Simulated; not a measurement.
# N4Y4Ti2Cl4, r2SCAN: a self-consistent calculation at fixed positions

Program: an electronic-structure code (development build), plane waves with its own PAW datasets. The cell is a stack of two films. It was generated, and needn't be a real material.

## Input

Lengths are in Å, energies in eV and positions fractional. Keys for the starting density, mixing and convergence are left out.

```yaml
crystal:
  lattice:
    - [3.515134, -0.003223, -0.00019]
    - [-1.760359, 3.034865, -0.003951]
    - [-0.001267, -0.031132, 23.472499]
  atoms:
    - { symbol: "N", position: [0.688482, 0.762795, 0.093027] }
    - { symbol: "N", position: [0.055146, 0.448382, 0.201356] }
    - { symbol: "N", position: [0.266351, 0.061085, 0.316417] }
    - { symbol: "N", position: [0.703484, 0.854634, 0.450492] }
    - { symbol: "Y", position: [0.117211, 0.473788, 0.029893] }
    - { symbol: "Y", position: [0.360768, 0.157849, 0.139463] }
    - { symbol: "Y", position: [0.689407, 0.759736, 0.273163] }
    - { symbol: "Y", position: [0.044811, 0.544569, 0.390325] }
    - { symbol: Ti, position: [0.587288, 0.75283, 0.60968] }
    - { symbol: Ti, position: [0.60565, 0.817555, 0.857185] }
    - { symbol: Cl, position: [0.086224, 0.535401, 0.679055] }
    - { symbol: Cl, position: [0.955261, 0.42137, 0.927006] }
    - { symbol: Cl, position: [0.415132, 0.175624, 0.540857] }
    - { symbol: Cl, position: [0.401151, 0.214284, 0.802012] }
kpoints:
  mp_grid: { grid: [6, 6, 1], shift: [0.5, 0.5, 0.0] }
magnetization:
  spin_polarized: false
scf:
  occupations: { method: gaussian, width: 0.0199 }
  lower_state_search: "off"
hamiltonian:
  pseudopotentials: { kind: paw }
  xc: r2scan
basis:
  ecutwfc: 500
```

## Result

- Free energy: -26336.0055 eV per cell, -1881.1433 eV per atom (its zero depends on the PAW datasets)
- Energy extrapolated to zero smearing: -26336.0035 eV per cell
- Valence electrons: 116
- k-points at the start of the run: 18
- Spin: not polarised

Electrons near each atom are the smooth valence density's integral over a sphere (radii in Å: N 1.02, Y 1.40, Ti 1.40, Cl 1.28). The spheres may overlap, only waves up to 11 Å⁻¹ are summed, and the values aren't ionic charges.

| Atom | Electrons |
|---|---|
| N 1 | 4.94 |
| N 2 | 4.73 |
| N 3 | 4.96 |
| N 4 | 4.52 |
| Y 5 | 9.08 |
| Y 6 | 9.18 |
| Y 7 | 9.17 |
| Y 8 | 8.92 |
| Ti 9 | 10.82 |
| Ti 10 | 11.07 |
| Cl 11 | 6.31 |
| Cl 12 | 6.40 |
| Cl 13 | 6.20 |
| Cl 14 | 6.42 |

Long-wave Fourier components of the smooth valence density, as its integral over the cell times exp(-iG·r), in electrons:

| h k l | d, Å | Re | Im |
|---|---|---|---|
| 0 0 1 | 23.472 | 3.49 | -7.12 |
| 0 0 2 | 11.736 | -1.60 | -0.90 |
| 0 0 3 | 7.824 | -1.85 | 6.14 |
| 0 0 4 | 5.868 | -19.9 | -11.1 |
| 0 0 5 | 4.694 | 3.37 | -12.4 |
| 0 0 6 | 3.912 | 0.23 | 2.81 |
| 0 0 7 | 3.353 | 10.4 | 0.76 |
| 1 -1 0 | 3.044 | 1.39 | 13.1 |
| 1 0 0 | 3.039 | -7.30 | 1.09 |
| 0 1 0 | 3.033 | -5.74 | 11.8 |
| 1 -1 1 | 3.019 | -9.68 | 1.10 |
| 1 -1 -1 | 3.018 | 4.60 | 5.45 |
| 1 0 -1 | 3.014 | 7.66 | 6.57 |
| 1 0 1 | 3.013 | 0.20 | -11.4 |

This state isn't known to be the ground state.
